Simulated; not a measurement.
# Y2O4Cu2, PBE: a self-consistent calculation at fixed positions

Program: an electronic-structure code (development build), plane waves with its own PAW datasets. The cell matches entry 1531596 of the Crystallography Open Database, at 0.977 times its volume per atom.

## Input

Lengths are in Å, energies in eV and positions fractional. Keys for the starting density, mixing and convergence are left out.

```yaml
crystal:
  lattice:
    - [1.755449, 3.040523, 0.0]
    - [-1.755449, 3.040523, 0.0]
    - [0.0, 0.0, 11.313413]
  atoms:
    - { symbol: "Y", position: [0.0, 0.0, 0.0] }
    - { symbol: "Y", position: [0.0, 0.0, 0.5] }
    - { symbol: O, position: [0.3333, 0.3334, 0.0905] }
    - { symbol: O, position: [0.6666, 0.6667, 0.5905] }
    - { symbol: O, position: [0.3333, 0.3334, 0.4095] }
    - { symbol: O, position: [0.6667, 0.6667, 0.9095] }
    - { symbol: Cu, position: [0.3333, 0.3334, 0.25] }
    - { symbol: Cu, position: [0.6666, 0.6667, 0.75] }
kpoints:
  mp_grid: { grid: [6, 6, 2], shift: [0.0, 0.0, 0.0] }
magnetization:
  spin_polarized: false
scf:
  occupations: { method: fermi_dirac }
  lower_state_search: "off"
hamiltonian:
  pseudopotentials: { kind: paw }
  xc: pbe
basis:
  ecutwfc: 420
```

## Result

- Free energy: -23226.5903 eV per cell, -2903.3238 eV per atom (its zero depends on the PAW datasets)
- Energy extrapolated to zero smearing: -23226.5903 eV per cell
- Valence electrons: 84
- k-points at the start of the run: 40
- Spin: not polarised

Electrons near each atom are the smooth valence density's integral over a sphere (radii in Å: Y 1.40, O 0.95, Cu 1.40). The spheres may overlap, only waves up to 11 Å⁻¹ are summed, and the values aren't ionic charges.

| Atom | Electrons |
|---|---|
| Y 1 | 9.07 |
| Y 2 | 9.08 |
| O 3 | 5.77 |
| O 4 | 5.77 |
| O 5 | 5.77 |
| O 6 | 5.77 |
| Cu 7 | 19.15 |
| Cu 8 | 19.15 |

Long-wave Fourier components of the smooth valence density, as its integral over the cell times exp(-iG·r), in electrons:

| h k l | d, Å | Re | Im |
|---|---|---|---|
| 0 0 2 | 5.657 | -8.38 | 0.00 |
| 0 1 0 | 3.041 | -13.1 | 0.01 |
| 1 0 0 | 3.041 | -13.1 | -0.01 |
| 1 1 0 | 3.041 | -13.1 | 0.00 |
| 0 1 1 | 2.936 | -33.2 | 0.01 |
| 0 1 -1 | 2.936 | 33.2 | -0.01 |
| 1 0 1 | 2.936 | -33.2 | -0.01 |
| 1 0 -1 | 2.936 | 33.2 | 0.01 |
| 1 1 1 | 2.936 | 33.2 | 0.00 |
| 1 1 -1 | 2.936 | -33.2 | 0.00 |
| 0 0 4 | 2.828 | 27.2 | 0.00 |
| 0 1 2 | 2.678 | 19.5 | 0.00 |
| 0 1 -2 | 2.678 | 19.5 | 0.00 |
| 1 0 2 | 2.678 | 19.5 | 0.01 |

This state isn't known to be the ground state.
